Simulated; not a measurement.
# Ba2Au4Se4, PBEsol: a self-consistent calculation at fixed positions

Program: an electronic-structure code (development build), plane waves with its own PAW datasets. The cell is a known structure type with other elements put in, then strained and with its atoms displaced. It was generated, and needn't be a real material.

## Input

Lengths are in Å, energies in eV and positions fractional. Keys for the starting density, mixing and convergence are left out.

```yaml
crystal:
  lattice:
    - [0.011356, 6.549986, -0.025061]
    - [6.540619, 0.011356, -0.012356]
    - [3.288351, 3.305747, -6.564549]
  atoms:
    - { symbol: Ba, position: [0.378726, 0.626531, 0.771257] }
    - { symbol: Ba, position: [0.632873, 0.361478, 0.237693] }
    - { symbol: Au, position: [0.995358, 0.481021, 0.515098] }
    - { symbol: Au, position: [0.516135, 0.023448, 0.969779] }
    - { symbol: Au, position: [0.986393, 0.974517, 0.53416] }
    - { symbol: Au, position: [0.985607, 0.989981, 0.024659] }
    - { symbol: Se, position: [0.126258, 0.401772, 0.246521] }
    - { symbol: Se, position: [0.365498, 0.147417, 0.73443] }
    - { symbol: Se, position: [0.862126, 0.608687, 0.754816] }
    - { symbol: Se, position: [0.59525, 0.857449, 0.299408] }
kpoints:
  mp_grid: { grid: [3, 3, 3], shift: [0.5, 0.5, 0.0] }
magnetization:
  spin_polarized: false
scf:
  occupations: { method: fermi_dirac }
  lower_state_search: "off"
hamiltonian:
  pseudopotentials: { kind: paw }
  xc: pbesol
basis:
  ecutwfc: 420
```

## Result

- Free energy: -85457.4073 eV per cell, -8545.7407 eV per atom (its zero depends on the PAW datasets)
- Energy extrapolated to zero smearing: -85457.4072 eV per cell
- Valence electrons: 160
- k-points at the start of the run: 14
- Spin: not polarised

Electrons near each atom are the smooth valence density's integral over a sphere (radii in Å: Ba 1.40, Au 1.40, Se 1.40). The spheres may overlap, only waves up to 11 Å⁻¹ are summed, and the values aren't ionic charges.

| Atom | Electrons |
|---|---|
| Ba 1 | 7.38 |
| Ba 2 | 7.35 |
| Au 3 | 18.11 |
| Au 4 | 17.81 |
| Au 5 | 17.95 |
| Au 6 | 17.86 |
| Se 7 | 15.29 |
| Se 8 | 15.23 |
| Se 9 | 15.61 |
| Se 10 | 15.09 |

Long-wave Fourier components of the smooth valence density, as its integral over the cell times exp(-iG·r), in electrons:

| h k l | d, Å | Re | Im |
|---|---|---|---|
| 0 0 1 | 6.546 | -3.58 | 6.36 |
| 1 0 1 | 5.876 | -21.6 | -0.20 |
| 0 1 1 | 5.860 | 22.2 | -1.24 |
| 0 1 0 | 5.842 | 18.1 | -0.58 |
| 1 0 0 | 5.840 | 21.2 | 3.48 |
| 1 1 1 | 4.636 | 6.19 | 1.20 |
| 1 -1 0 | 4.620 | -1.47 | 0.10 |
| 1 1 2 | 3.798 | 38.9 | -8.08 |
| 1 -1 1 | 3.780 | 39.3 | -0.22 |
| 1 -1 -1 | 3.770 | -38.7 | -5.57 |
| 1 1 0 | 3.769 | -38.7 | 4.16 |
| 1 0 2 | 3.644 | 26.8 | -15.5 |
| 0 1 2 | 3.636 | 28.1 | 1.16 |
| 0 1 -1 | 3.624 | 25.0 | -5.67 |

This state isn't known to be the ground state.
